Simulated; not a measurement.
# Si4Nb4Rh4, PBEsol: a self-consistent calculation at fixed positions

Program: an electronic-structure code (development build), plane waves with its own PAW datasets. The cell is a known structure type with other elements put in, at an estimated volume. It was generated, and needn't be a real material.

## Input

Lengths are in Å, energies in eV and positions fractional. Keys for the starting density, mixing and convergence are left out.

```yaml
crystal:
  lattice:
    - [6.335273, 0.0, 0.0]
    - [0.0, 3.728914, 0.0]
    - [0.0, 0.0, 7.262774]
  atoms:
    - { symbol: Si, position: [0.7788, 0.25, 0.6345] }
    - { symbol: Si, position: [0.7212, 0.75, 0.1345] }
    - { symbol: Si, position: [0.2788, 0.25, 0.8655] }
    - { symbol: Si, position: [0.2212, 0.75, 0.3655] }
    - { symbol: Nb, position: [0.0263, 0.25, 0.1728] }
    - { symbol: Nb, position: [0.4737, 0.75, 0.6728] }
    - { symbol: Nb, position: [0.5263, 0.25, 0.3272] }
    - { symbol: Nb, position: [0.9737, 0.75, 0.8272] }
    - { symbol: Rh, position: [0.1473, 0.25, 0.5659] }
    - { symbol: Rh, position: [0.3527, 0.75, 0.0659] }
    - { symbol: Rh, position: [0.6473, 0.25, 0.9341] }
    - { symbol: Rh, position: [0.8527, 0.75, 0.4341] }
kpoints:
  mp_grid: { grid: [3, 5, 3], shift: [0.0, 0.5, 0.5] }
magnetization:
  spin_polarized: false
scf:
  occupations: { method: fermi_dirac, width: 0.012 }
  lower_state_search: "off"
hamiltonian:
  pseudopotentials: { kind: paw }
  xc: pbesol
basis:
  ecutwfc: 420
```

## Result

- Free energy: -45833.6501 eV per cell, -3819.4708 eV per atom (its zero depends on the PAW datasets)
- Energy extrapolated to zero smearing: -45833.6501 eV per cell
- Valence electrons: 136
- k-points at the start of the run: 12
- Spin: not polarised

Electrons near each atom are the smooth valence density's integral over a sphere (radii in Å: Si 1.40, Nb 1.40, Rh 1.40). The spheres may overlap, only waves up to 11 Å⁻¹ are summed, and the values aren't ionic charges.

| Atom | Electrons |
|---|---|
| Si 1 | 4.20 |
| Si 2 | 4.20 |
| Si 3 | 4.20 |
| Si 4 | 4.20 |
| Nb 5 | 11.39 |
| Nb 6 | 11.39 |
| Nb 7 | 11.39 |
| Nb 8 | 11.39 |
| Rh 9 | 16.76 |
| Rh 10 | 16.76 |
| Rh 11 | 16.76 |
| Rh 12 | 16.76 |

Long-wave Fourier components of the smooth valence density, as its integral over the cell times exp(-iG·r), in electrons:

| h k l | d, Å | Re | Im |
|---|---|---|---|
| 1 0 1 | 4.774 | -13.9 | 0.00 |
| 1 0 -1 | 4.774 | -13.9 | 0.00 |
| 0 0 2 | 3.631 | 14.0 | 0.00 |
| 0 1 1 | 3.317 | -3.66 | 0.00 |
| 0 1 -1 | 3.317 | 3.66 | 0.00 |
| 2 0 0 | 3.168 | 9.94 | 0.00 |
| 1 0 2 | 3.151 | -25.2 | 0.00 |
| 1 0 -2 | 3.151 | 25.2 | 0.00 |
| 1 1 1 | 2.939 | 26.0 | 0.00 |
| 1 1 -1 | 2.939 | 26.0 | 0.00 |
| 1 -1 1 | 2.939 | -26.0 | 0.00 |
| 1 -1 -1 | 2.939 | -26.0 | 0.00 |
| 2 0 1 | 2.904 | 7.56 | 0.00 |
| 2 0 -1 | 2.904 | -7.56 | 0.00 |

This state isn't known to be the ground state.
